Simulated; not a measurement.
# Cu2Ti4S8, PBE: a self-consistent calculation at fixed positions

Program: an electronic-structure code (development build), plane waves with its own PAW datasets. The cell is a slab in vacuum. It was generated, and needn't be a real material.

## Input

Lengths are in Å, energies in eV and positions fractional. Keys for the starting density, mixing and convergence are left out.

```yaml
crystal:
  lattice:
    - [7.560703, 0.0, 0.0]
    - [4.09085, -6.191134, 0.0]
    - [0.0, 0.0, 16.636668]
  atoms:
    - { symbol: Cu, position: [0.302035, 0.283323, 0.173307] }
    - { symbol: Cu, position: [0.982366, 0.942613, 0.091543] }
    - { symbol: Ti, position: [0.841521, 0.779797, 0.30143] }
    - { symbol: Ti, position: [0.650242, 0.62552, 0.129195] }
    - { symbol: Ti, position: [0.327499, 0.766907, 0.298194] }
    - { symbol: Ti, position: [0.824159, 0.266801, 0.303667] }
    - { symbol: S, position: [0.505395, 0.442482, 0.227675] }
    - { symbol: S, position: [0.976207, 0.943954, 0.223895] }
    - { symbol: S, position: [0.975511, 0.441494, 0.213616] }
    - { symbol: S, position: [0.778696, 0.317685, 0.039389] }
    - { symbol: S, position: [0.307777, 0.292469, 0.032998] }
    - { symbol: S, position: [0.765329, 0.797279, 0.048711] }
    - { symbol: S, position: [0.489316, 0.959174, 0.222839] }
    - { symbol: S, position: [0.328763, 0.791412, 0.047767] }
kpoints:
  mp_grid: { grid: [3, 3, 1], shift: [0.0, 0.5, 0.0] }
magnetization:
  spin_polarized: false
scf:
  occupations: { method: fermi_dirac }
  lower_state_search: "off"
hamiltonian:
  pseudopotentials: { kind: paw }
  xc: pbe
basis:
  ecutwfc: 420
```

## Result

- Free energy: -30465.7794 eV per cell, -2176.1271 eV per atom (its zero depends on the PAW datasets)
- Energy extrapolated to zero smearing: -30465.3875 eV per cell
- Valence electrons: 134
- k-points at the start of the run: 5
- Spin: not polarised

Electrons near each atom are the smooth valence density's integral over a sphere (radii in Å: Cu 1.40, Ti 1.40, S 1.32). The spheres may overlap, only waves up to 11 Å⁻¹ are summed, and the values aren't ionic charges.

| Atom | Electrons |
|---|---|
| Cu 1 | 18.74 |
| Cu 2 | 18.48 |
| Ti 3 | 10.62 |
| Ti 4 | 10.93 |
| Ti 5 | 10.65 |
| Ti 6 | 10.70 |
| S 7 | 5.39 |
| S 8 | 5.49 |
| S 9 | 5.40 |
| S 10 | 5.06 |
| S 11 | 4.89 |
| S 12 | 5.11 |
| S 13 | 5.37 |
| S 14 | 5.09 |

Long-wave Fourier components of the smooth valence density, as its integral over the cell times exp(-iG·r), in electrons:

| h k l | d, Å | Re | Im |
|---|---|---|---|
| 0 0 1 | 16.637 | 48.4 | -97.7 |
| 0 0 2 | 8.318 | -31.6 | -41.3 |
| 1 1 0 | 6.596 | 7.91 | 0.98 |
| 1 0 0 | 6.308 | 8.30 | 4.59 |
| 0 1 0 | 6.191 | 7.02 | 6.09 |
| 1 1 1 | 6.131 | 0.98 | 0.43 |
| 1 1 -1 | 6.131 | 0.20 | 6.78 |
| 1 0 1 | 5.898 | 5.96 | -6.71 |
| 1 0 -1 | 5.898 | 1.60 | 1.84 |
| 0 1 1 | 5.802 | 8.93 | -3.34 |
| 0 1 -1 | 5.802 | 2.54 | 1.79 |
| 0 0 3 | 5.546 | 0.62 | -1.05 |
| 1 1 2 | 5.168 | 11.8 | 7.08 |
| 1 1 -2 | 5.168 | 0.45 | -5.36 |

This state isn't known to be the ground state.
